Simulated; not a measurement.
# Li8Ca4, r2SCAN: a self-consistent calculation at fixed positions

Program: an electronic-structure code (development build), plane waves with its own PAW datasets. The cell is a slab in vacuum. It was generated, and needn't be a real material.

## Input

Lengths are in Å, energies in eV and positions fractional. Keys for the starting density, mixing and convergence are left out.

```yaml
crystal:
  lattice:
    - [6.232921, 0.0, 0.0]
    - [-3.164289, 5.44817, 0.0]
    - [0.0, 0.0, 25.47294257]
  atoms:
    - { symbol: Li, position: [0.159733, 0.330765, 0.33370734] }
    - { symbol: Li, position: [0.833065, 0.209704, 0.53828574] }
    - { symbol: Li, position: [0.659976, 0.839231, 0.3336874] }
    - { symbol: Li, position: [0.834931, 0.696408, 0.53892127] }
    - { symbol: Li, position: [0.166887, 0.829076, 0.33541779] }
    - { symbol: Li, position: [0.341513, 0.198104, 0.54229034] }
    - { symbol: Ca, position: [0.325897, 0.706062, 0.6663126] }
    - { symbol: Ca, position: [0.677484, 0.363595, 0.46137536] }
    - { symbol: Ca, position: [0.333421, 0.687087, 0.41110812] }
    - { symbol: Ca, position: [0.659943, 0.378815, 0.61319381] }
    - { symbol: Li, position: [0.989599, 0.036856, 0.64260156] }
    - { symbol: Li, position: [0.013745, 0.023036, 0.43676325] }
kpoints:
  mp_grid: { grid: [4, 4, 1], shift: [0.0, 0.5, 0.0] }
magnetization:
  spin_polarized: false
scf:
  occupations: { method: gaussian, width: 0.0124 }
  lower_state_search: "off"
hamiltonian:
  pseudopotentials: { kind: paw }
  xc: r2scan
efield:
  axis: 3
  dipole_correction: true
basis:
  ecutwfc: 500
```

## Result

- Free energy: -8920.5714 eV per cell, -743.3810 eV per atom (its zero depends on the PAW datasets)
- Energy extrapolated to zero smearing: -8920.5703 eV per cell
- Valence electrons: 64
- k-points at the start of the run: 8
- Spin: not polarised

Electrons near each atom are the smooth valence density's integral over a sphere (radii in Å: Li 1.40, Ca 1.40). The spheres may overlap, only waves up to 11 Å⁻¹ are summed, and the values aren't ionic charges.

| Atom | Electrons |
|---|---|
| Li 1 | 2.44 |
| Li 2 | 2.60 |
| Li 3 | 2.45 |
| Li 4 | 2.60 |
| Li 5 | 2.47 |
| Li 6 | 2.61 |
| Ca 7 | 8.23 |
| Ca 8 | 8.39 |
| Ca 9 | 8.39 |
| Ca 10 | 8.42 |
| Li 11 | 2.41 |
| Li 12 | 2.46 |

Long-wave Fourier components of the smooth valence density, as its integral over the cell times exp(-iG·r), in electrons:

| h k l | d, Å | Re | Im |
|---|---|---|---|
| 0 0 1 | 25.473 | -48.2 | 3.07 |
| 0 0 2 | 12.736 | 14.2 | -2.06 |
| 0 0 3 | 8.491 | 11.6 | -3.10 |
| 0 0 4 | 6.368 | -15.1 | 8.68 |
| 0 1 0 | 5.448 | -9.53 | 2.09 |
| 1 -1 0 | 5.431 | -8.16 | -2.45 |
| 1 0 0 | 5.390 | -8.11 | 0.07 |
| 0 1 1 | 5.328 | 10.3 | -0.75 |
| 0 1 -1 | 5.328 | 5.85 | 4.46 |
| 1 -1 1 | 5.311 | 9.66 | 3.14 |
| 1 -1 -1 | 5.311 | 1.61 | 7.26 |
| 1 0 1 | 5.273 | 3.43 | -6.18 |
| 1 0 -1 | 5.273 | 9.00 | -0.93 |
| 0 0 5 | 5.095 | 3.96 | -10.7 |

This state isn't known to be the ground state.
